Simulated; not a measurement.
# Ba3Cd2Sb4, PBE: a self-consistent calculation at fixed positions

Program: an electronic-structure code (development build), plane waves with its own PAW datasets. The cell is disordered. It was generated, and needn't be a real material.

## Input

Lengths are in Å, energies in eV and positions fractional. Keys for the starting density, mixing and convergence are left out.

```yaml
crystal:
  lattice:
    - [6.293181, 0.451223, -0.673226]
    - [-0.291034, 7.032337, -1.84121]
    - [-1.201437, 0.244482, 7.472376]
  atoms:
    - { symbol: Ba, position: [0.545146, 0.592911, 0.293133] }
    - { symbol: Ba, position: [0.433586, 0.096925, 0.309537] }
    - { symbol: Ba, position: [0.313368, 0.506598, 0.702733] }
    - { symbol: Cd, position: [0.933432, 0.253963, 0.323908] }
    - { symbol: Cd, position: [0.019801, 0.852513, 0.383085] }
    - { symbol: Sb, position: [0.810595, 0.684904, 0.978517] }
    - { symbol: Sb, position: [0.092835, 0.930951, 0.871878] }
    - { symbol: Sb, position: [0.640447, 0.161545, 0.917102] }
    - { symbol: Sb, position: [0.087342, 0.344234, 0.008458] }
kpoints:
  mp_grid: { grid: [3, 3, 3], shift: [0.5, 0.5, 0.5] }
magnetization:
  spin_polarized: false
scf:
  occupations: { method: fermi_dirac }
  lower_state_search: "off"
hamiltonian:
  pseudopotentials: { kind: paw }
  xc: pbe
basis:
  ecutwfc: 420
```

## Result

- Free energy: -60296.7950 eV per cell, -6699.6439 eV per atom (its zero depends on the PAW datasets)
- Energy extrapolated to zero smearing: -60296.6779 eV per cell
- Valence electrons: 130
- k-points at the start of the run: 14
- Spin: not polarised

Electrons near each atom are the smooth valence density's integral over a sphere (radii in Å: Ba 1.40, Cd 1.40, Sb 1.40). The spheres may overlap, only waves up to 11 Å⁻¹ are summed, and the values aren't ionic charges.

| Atom | Electrons |
|---|---|
| Ba 1 | 7.39 |
| Ba 2 | 7.41 |
| Ba 3 | 7.38 |
| Cd 4 | 18.77 |
| Cd 5 | 18.69 |
| Sb 6 | 13.05 |
| Sb 7 | 13.03 |
| Sb 8 | 13.00 |
| Sb 9 | 13.11 |

Long-wave Fourier components of the smooth valence density, as its integral over the cell times exp(-iG·r), in electrons:

| h k l | d, Å | Re | Im |
|---|---|---|---|
| 0 0 1 | 7.157 | 18.5 | -18.8 |
| 0 1 0 | 7.109 | 9.08 | -8.16 |
| 1 0 0 | 6.127 | 36.1 | 5.50 |
| 0 1 -1 | 5.657 | 2.75 | -4.99 |
| 1 0 -1 | 5.378 | -8.25 | 22.1 |
| 1 1 -1 | 4.649 | -3.41 | 0.54 |
| 1 1 0 | 4.643 | 11.5 | 2.71 |
| 1 -1 0 | 4.639 | 8.01 | -5.40 |
| 0 1 1 | 4.595 | -11.2 | -7.69 |
| 1 0 1 | 4.161 | 5.98 | -4.94 |
| 1 -1 -1 | 4.002 | -7.06 | -0.96 |
| 1 -1 1 | 3.793 | 3.63 | -0.76 |
| 0 0 2 | 3.579 | 6.00 | 50.1 |
| 0 2 0 | 3.555 | -20.1 | 7.18 |

This state isn't known to be the ground state.
